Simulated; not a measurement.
# O7Zn2V2, a composed functional: a self-consistent calculation at fixed positions

Program: an electronic-structure code (development build), plane waves with its own PAW datasets. The cell is strained, with displaced atoms. It was generated, and needn't be a real material.

## Input

Lengths are in Å, energies in eV and positions fractional. Keys for the starting density, mixing and convergence are left out.

```yaml
crystal:
  lattice:
    - [3.49103308, 4.25380296, 0.00259337]
    - [3.49363759, -4.25594238, -0.01088394]
    - [1.59547226, -0.00811854, -4.8129319]
  atoms:
    - { symbol: O, position: [0.40497953, 0.40659793, 0.79907722] }
    - { symbol: O, position: [0.58761171, 0.5868669, 0.20428029] }
    - { symbol: O, position: [0.36553444, 0.05540713, 0.28983299] }
    - { symbol: O, position: [0.93960222, 0.63597685, 0.70884] }
    - { symbol: O, position: [0.63657935, 0.93819657, 0.70249351] }
    - { symbol: O, position: [0.06471881, 0.36571768, 0.29092847] }
    - { symbol: Zn, position: [0.31610593, 0.68026368, 0.49823452] }
    - { symbol: Zn, position: [0.68236789, 0.31971551, 0.49937434] }
    - { symbol: V, position: [0.21606003, 0.21595167, 0.10121767], spin: 2.0 }
    - { symbol: V, position: [0.78448729, 0.78132757, 0.90742643], spin: 2.0 }
    - { symbol: O, position: [0.0001139, 0.00228002, 0.9955609] }
kpoints:
  mp_grid: { grid: [4, 4, 4], shift: [0.5, 0.0, 0.0] }
magnetization:
  spin_polarized: true
scf:
  occupations: { method: fermi_dirac }
hamiltonian:
  pseudopotentials: { kind: paw }
  xc: { exchange: r2scan, correlation: pbesol }
basis:
  ecutwfc: 500
```

## Result

- Free energy: -16497.5480 eV per cell, -1499.7771 eV per atom (its zero depends on the PAW datasets)
- Energy extrapolated to zero smearing: -16497.5480 eV per cell
- Valence electrons: 92
- k-points at the start of the run: 32
- Spin: collinear, with every site's spin moment under 0.01 μB

Electrons near each atom are the smooth valence density's integral over a sphere (radii in Å: O 0.95, Zn 1.40, V 1.40). The spheres may overlap, only waves up to 11 Å⁻¹ are summed, and the values aren't ionic charges.

| Atom | Electrons |
|---|---|
| O 1 | 5.82 |
| O 2 | 5.82 |
| O 3 | 5.84 |
| O 4 | 5.83 |
| O 5 | 5.79 |
| O 6 | 5.85 |
| Zn 7 | 11.14 |
| Zn 8 | 11.10 |
| V 9 | 15.52 |
| V 10 | 15.35 |
| O 11 | 5.88 |

Long-wave Fourier components of the smooth valence density, as the integral over the cell of the density times exp(-iG·r), in electrons:

| h k l | d, Å | Re | Im |
|---|---|---|---|
| 1 0 0 | 5.230 | -4.66 | -0.36 |
| 0 1 0 | 5.228 | -5.12 | 0.01 |
| 0 0 1 | 4.811 | -0.13 | -0.54 |
| 1 -1 0 | 4.255 | 15.9 | -0.03 |
| 0 1 1 | 4.088 | -3.56 | 0.05 |
| 1 0 1 | 4.079 | -3.70 | 0.46 |
| 1 1 0 | 3.314 | -6.65 | 0.13 |
| 1 1 1 | 3.250 | -40.4 | -0.08 |
| 1 -1 -1 | 3.192 | 33.9 | -0.23 |
| 1 -1 1 | 3.182 | 34.2 | -0.27 |
| 1 0 -1 | 3.171 | 26.6 | -0.37 |
| 0 1 -1 | 3.166 | 26.2 | -0.10 |
| 2 0 0 | 2.615 | -11.6 | -0.04 |
| 0 2 0 | 2.614 | -10.9 | 0.05 |

This state isn't known to be the ground state.
